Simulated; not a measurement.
# Si4Tb2, PBE: a self-consistent calculation at fixed positions

Program: an electronic-structure code (development build), plane waves with its own PAW datasets. The cell is a known structure type with other elements put in, then strained and with its atoms displaced. It was generated, and needn't be a real material.

## Input

Lengths are in Å, energies in eV and positions fractional. Keys for the starting density, mixing and convergence are left out.

```yaml
crystal:
  lattice:
    - [-0.005046, 3.982482, -0.064302]
    - [4.024894, -0.005046, 0.054875]
    - [1.919391, 2.094802, -6.52853]
  atoms:
    - { symbol: Si, position: [0.434341, 0.424355, 0.168486] }
    - { symbol: Si, position: [0.166745, 0.666258, 0.679995] }
    - { symbol: Si, position: [0.324905, 0.829319, 0.338472] }
    - { symbol: Si, position: [0.591752, 0.609319, 0.833977] }
    - { symbol: Tb, position: [0.036322, 0.989703, 0.996903] }
    - { symbol: Tb, position: [0.769027, 0.255114, 0.50244] }
kpoints:
  mp_grid: { grid: [5, 5, 3], shift: [0.0, 0.0, 0.0] }
magnetization:
  spin_polarized: false
scf:
  occupations: { method: fermi_dirac }
  lower_state_search: "off"
hamiltonian:
  pseudopotentials: { kind: paw }
  xc: pbe
basis:
  ecutwfc: 420
```

## Result

- Free energy: -22424.0746 eV per cell, -3737.3458 eV per atom (its zero depends on the PAW datasets)
- Energy extrapolated to zero smearing: -22423.3408 eV per cell
- Valence electrons: 54
- k-points at the start of the run: 38
- Spin: not polarised

Electrons near each atom are the smooth valence density's integral over a sphere (radii in Å: Si 1.40, Tb 1.40). The spheres may overlap, only waves up to 11 Å⁻¹ are summed, and the values aren't ionic charges.

| Atom | Electrons |
|---|---|
| Si 1 | 3.85 |
| Si 2 | 3.93 |
| Si 3 | 3.82 |
| Si 4 | 3.97 |
| Tb 5 | 17.05 |
| Tb 6 | 17.03 |

Long-wave Fourier components of the smooth valence density, as its integral over the cell times exp(-iG·r), in electrons:

| h k l | d, Å | Re | Im |
|---|---|---|---|
| 0 0 1 | 6.519 | 0.13 | 0.74 |
| 0 1 0 | 3.875 | 10.1 | -9.24 |
| 1 0 1 | 3.842 | 8.53 | -13.1 |
| 0 1 1 | 3.815 | 10.9 | 12.1 |
| 1 0 0 | 3.773 | 11.8 | 7.49 |
| 0 0 2 | 3.260 | 21.9 | 0.32 |
| 0 1 -1 | 2.994 | 11.9 | 12.1 |
| 1 0 2 | 2.984 | 13.2 | 9.41 |
| 0 1 2 | 2.913 | 10.4 | -10.2 |
| 1 0 -1 | 2.889 | 9.66 | -13.9 |
| 1 -1 0 | 2.833 | -0.44 | -2.23 |
| 1 1 1 | 2.827 | 0.02 | -0.09 |
| 1 -1 1 | 2.639 | 21.7 | -3.92 |
| 1 1 2 | 2.597 | 21.5 | -3.32 |

This state isn't known to be the ground state.
